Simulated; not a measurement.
# EuSi2Al2, PBE: a self-consistent calculation at fixed positions

Program: an electronic-structure code (development build), plane waves with its own PAW datasets. The cell matches entry 1519097 of the Crystallography Open Database, at 1.010 times its volume per atom.

## Input

Lengths are in Å, energies in eV and positions fractional. Keys for the starting density, mixing and convergence are left out.

```yaml
crystal:
  lattice:
    - [2.09778, 3.63346, 0.0]
    - [-2.09778, 3.63346, 0.0]
    - [0.0, 0.0, 7.28428]
  atoms:
    - { symbol: Eu, position: [0.0, 0.0, 0.0] }
    - { symbol: Si, position: [0.33333, 0.33334, 0.2617] }
    - { symbol: Si, position: [0.66667, 0.66666, 0.7383] }
    - { symbol: Al, position: [0.33333, 0.33334, 0.6298] }
    - { symbol: Al, position: [0.66667, 0.66666, 0.3702] }
kpoints:
  mp_grid: { grid: [5, 5, 3], shift: [0.0, 0.0, 0.5] }
magnetization:
  spin_polarized: false
scf:
  occupations: { method: gaussian, width: 0.2663 }
  lower_state_search: "off"
hamiltonian:
  pseudopotentials: { kind: paw }
  xc: pbe
basis:
  ecutwfc: 420
```

## Result

- Free energy: -11108.3449 eV per cell, -2221.6690 eV per atom (its zero depends on the PAW datasets)
- Energy extrapolated to zero smearing: -11107.8498 eV per cell
- Valence electrons: 31
- k-points at the start of the run: 12
- Spin: not polarised

Electrons near each atom are the smooth valence density's integral over a sphere (radii in Å: Eu 1.40, Si 1.40, Al 1.40). The spheres may overlap, only waves up to 11 Å⁻¹ are summed, and the values aren't ionic charges.

| Atom | Electrons |
|---|---|
| Eu 1 | 14.73 |
| Si 2 | 3.39 |
| Si 3 | 3.39 |
| Al 4 | 2.05 |
| Al 5 | 2.05 |

Long-wave Fourier components of the smooth valence density, as its integral over the cell times exp(-iG·r), in electrons:

| h k l | d, Å | Re | Im |
|---|---|---|---|
| 0 0 1 | 7.284 | 11.5 | 0.00 |
| 0 0 2 | 3.642 | 7.59 | 0.00 |
| 1 0 0 | 3.634 | 8.52 | 0.00 |
| 0 1 0 | 3.634 | 8.52 | 0.00 |
| 1 1 0 | 3.634 | 8.52 | 0.00 |
| 1 0 1 | 3.251 | 9.28 | 0.00 |
| 1 0 -1 | 3.251 | 12.4 | 0.00 |
| 0 1 1 | 3.251 | 9.28 | 0.00 |
| 0 1 -1 | 3.251 | 12.4 | 0.00 |
| 1 1 1 | 3.251 | 12.4 | 0.00 |
| 1 1 -1 | 3.251 | 9.28 | 0.00 |
| 0 1 2 | 2.572 | 8.78 | 0.00 |
| 0 1 -2 | 2.572 | 9.01 | 0.00 |
| 1 0 2 | 2.572 | 8.78 | 0.00 |

This state isn't known to be the ground state.
